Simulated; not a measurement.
# As5SbHf10, PBE: a self-consistent calculation at fixed positions

Program: an electronic-structure code (development build), plane waves with its own PAW datasets. The cell is a crystal's, with a point defect. It was generated, and needn't be a real material.

## Input

Lengths are in Å, energies in eV and positions fractional. Keys for the starting density, mixing and convergence are left out.

```yaml
crystal:
  lattice:
    - [8.260532, 0.082158, -0.333527]
    - [-4.059115, 6.80853, 0.146323]
    - [-0.228444, -0.016166, 5.498253]
  atoms:
    - { symbol: As, position: [0.612461, 0.995056, 0.249705] }
    - { symbol: As, position: [0.621596, 0.615216, 0.756497] }
    - { symbol: As, position: [0.008824, 0.623179, 0.245192] }
    - { symbol: As, position: [0.388682, 0.996728, 0.745604] }
    - { symbol: Sb, position: [0.382904, 0.381263, 0.250282] }
    - { symbol: As, position: [0.000986, 0.393436, 0.760585] }
    - { symbol: Hf, position: [0.326683, 0.664013, 0.000812] }
    - { symbol: Hf, position: [0.662661, 0.331152, 0.510985] }
    - { symbol: Hf, position: [0.668512, 0.337612, 0.004605] }
    - { symbol: Hf, position: [0.328469, 0.671411, 0.503725] }
    - { symbol: Hf, position: [0.237523, 0.000447, 0.253515] }
    - { symbol: Hf, position: [0.226818, 0.239007, 0.743461] }
    - { symbol: Hf, position: [0.00057, 0.237245, 0.25783] }
    - { symbol: Hf, position: [0.760825, 0.997831, 0.746292] }
    - { symbol: Hf, position: [0.758215, 0.758064, 0.244184] }
    - { symbol: Hf, position: [0.996981, 0.754801, 0.749392] }
kpoints:
  mp_grid: { grid: [3, 3, 4], shift: [0.0, 0.5, 0.0] }
magnetization:
  spin_polarized: false
scf:
  occupations: { method: fermi_dirac }
  lower_state_search: "off"
hamiltonian:
  pseudopotentials: { kind: paw }
  xc: pbe
basis:
  ecutwfc: 420
```

## Result

- Free energy: -187988.6660 eV per cell, -11749.2916 eV per atom (its zero depends on the PAW datasets)
- Energy extrapolated to zero smearing: -187988.4616 eV per cell
- Valence electrons: 350
- k-points at the start of the run: 19
- Spin: not polarised

Electrons near each atom are the smooth valence density's integral over a sphere (radii in Å: As 1.40, Sb 1.40, Hf 1.40). The spheres may overlap, only waves up to 11 Å⁻¹ are summed, and the values aren't ionic charges.

| Atom | Electrons |
|---|---|
| As 1 | 14.33 |
| As 2 | 14.36 |
| As 3 | 14.36 |
| As 4 | 14.33 |
| Sb 5 | 13.59 |
| As 6 | 14.36 |
| Hf 7 | 24.28 |
| Hf 8 | 24.24 |
| Hf 9 | 24.23 |
| Hf 10 | 24.24 |
| Hf 11 | 24.06 |
| Hf 12 | 23.97 |
| Hf 13 | 23.96 |
| Hf 14 | 23.96 |
| Hf 15 | 23.97 |
| Hf 16 | 23.94 |

Long-wave Fourier components of the smooth valence density, as its integral over the cell times exp(-iG·r), in electrons:

| h k l | d, Å | Re | Im |
|---|---|---|---|
| 1 0 0 | 7.123 | -3.96 | -0.66 |
| 1 -1 0 | 6.998 | -9.08 | -0.16 |
| 0 1 0 | 6.848 | -7.72 | 2.49 |
| 0 0 1 | 5.484 | -0.85 | 1.87 |
| 1 0 -1 | 4.508 | 2.65 | 1.74 |
| 1 -1 -1 | 4.465 | 0.86 | 1.23 |
| 0 1 -1 | 4.291 | -4.69 | 5.44 |
| 0 1 1 | 4.271 | -3.75 | -0.24 |
| 1 0 1 | 4.200 | -1.24 | 3.14 |
| 1 -1 1 | 4.183 | -0.40 | -1.58 |
| 2 -1 0 | 4.119 | 19.4 | 5.67 |
| 1 1 0 | 4.028 | 12.7 | -0.83 |
| 1 -2 0 | 3.960 | 14.5 | 5.80 |
| 2 0 0 | 3.561 | -50.4 | -7.56 |

This state isn't known to be the ground state.
